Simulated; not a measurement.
# Lu2Mg2Sr2Ga2H2Si2, a composed functional: a self-consistent calculation at fixed positions

Program: an electronic-structure code (development build), plane waves with its own PAW datasets. The cell is a stack of two films. It was generated, and needn't be a real material.

## Input

Lengths are in Å, energies in eV and positions fractional. Keys for the starting density, mixing and convergence are left out.

```yaml
crystal:
  lattice:
    - [5.008718, -0.076608, 0.020871]
    - [0.059023, -4.047332, -0.038572]
    - [0.053177, 0.127556, 12.513958]
  atoms:
    - { symbol: Lu, position: [0.88182, 0.650633, 0.103918] }
    - { symbol: Lu, position: [0.392629, 0.686229, 0.276775] }
    - { symbol: Mg, position: [0.420102, 0.154599, 0.097587] }
    - { symbol: Mg, position: [0.866988, 0.150825, 0.299488] }
    - { symbol: Sr, position: [0.040223, 0.642972, 0.44885] }
    - { symbol: Sr, position: [0.022534, 0.137952, 0.741491] }
    - { symbol: Ga, position: [0.590666, 0.637569, 0.641529] }
    - { symbol: Ga, position: [0.536401, 0.07542, 0.904212] }
    - { symbol: H, position: [0.917197, 0.592512, 0.627959] }
    - { symbol: H, position: [0.918601, 0.135861, 0.930628] }
    - { symbol: Si, position: [0.466273, 0.190898, 0.521095] }
    - { symbol: Si, position: [0.463475, 0.642013, 0.829033] }
kpoints:
  mp_grid: { grid: [4, 5, 2], shift: [0.5, 0.5, 0.5] }
magnetization:
  spin_polarized: false
scf:
  occupations: { method: fermi_dirac }
  lower_state_search: "off"
hamiltonian:
  pseudopotentials: { kind: paw }
  xc: { exchange: { pbe: 0.69, rpw86: 0.31 }, correlation: pbe }
basis:
  ecutwfc: 420
```

## Result

- Free energy: -49367.3877 eV per cell, -4113.9490 eV per atom (its zero depends on the PAW datasets)
- Energy extrapolated to zero smearing: -49367.3194 eV per cell
- Valence electrons: 126
- k-points at the start of the run: 20
- Spin: not polarised

Electrons near each atom are the smooth valence density's integral over a sphere (radii in Å: Lu 1.40, Mg 1.40, Sr 1.40, Ga 1.40, H 0.66, Si 1.40). The spheres may overlap, only waves up to 11 Å⁻¹ are summed, and the values aren't ionic charges.

| Atom | Electrons |
|---|---|
| Lu 1 | 22.76 |
| Lu 2 | 22.93 |
| Mg 3 | 9.12 |
| Mg 4 | 9.08 |
| Sr 5 | 8.24 |
| Sr 6 | 8.10 |
| Ga 7 | 12.26 |
| Ga 8 | 12.44 |
| H 9 | 0.71 |
| H 10 | 0.60 |
| Si 11 | 3.15 |
| Si 12 | 3.68 |

Long-wave Fourier components of the smooth valence density, as its integral over the cell times exp(-iG·r), in electrons:

| h k l | d, Å | Re | Im |
|---|---|---|---|
| 0 0 1 | 12.512 | 11.5 | -25.2 |
| 0 0 2 | 6.256 | -17.6 | -12.5 |
| 1 0 0 | 5.007 | -12.6 | 8.73 |
| 1 0 1 | 4.663 | -7.36 | 4.01 |
| 1 0 -1 | 4.634 | 4.93 | 12.9 |
| 0 0 3 | 4.171 | 7.24 | 1.89 |
| 0 1 0 | 4.045 | -8.09 | 24.0 |
| 1 0 2 | 3.926 | 22.2 | -0.16 |
| 1 0 -2 | 3.892 | -6.22 | 16.6 |
| 0 1 -1 | 3.872 | -9.57 | -16.4 |
| 0 1 1 | 3.827 | 28.0 | 5.98 |
| 0 1 -2 | 3.428 | -12.8 | -26.1 |
| 0 1 2 | 3.367 | 16.0 | 11.0 |
| 1 0 3 | 3.219 | -2.26 | -34.8 |

This state isn't known to be the ground state.
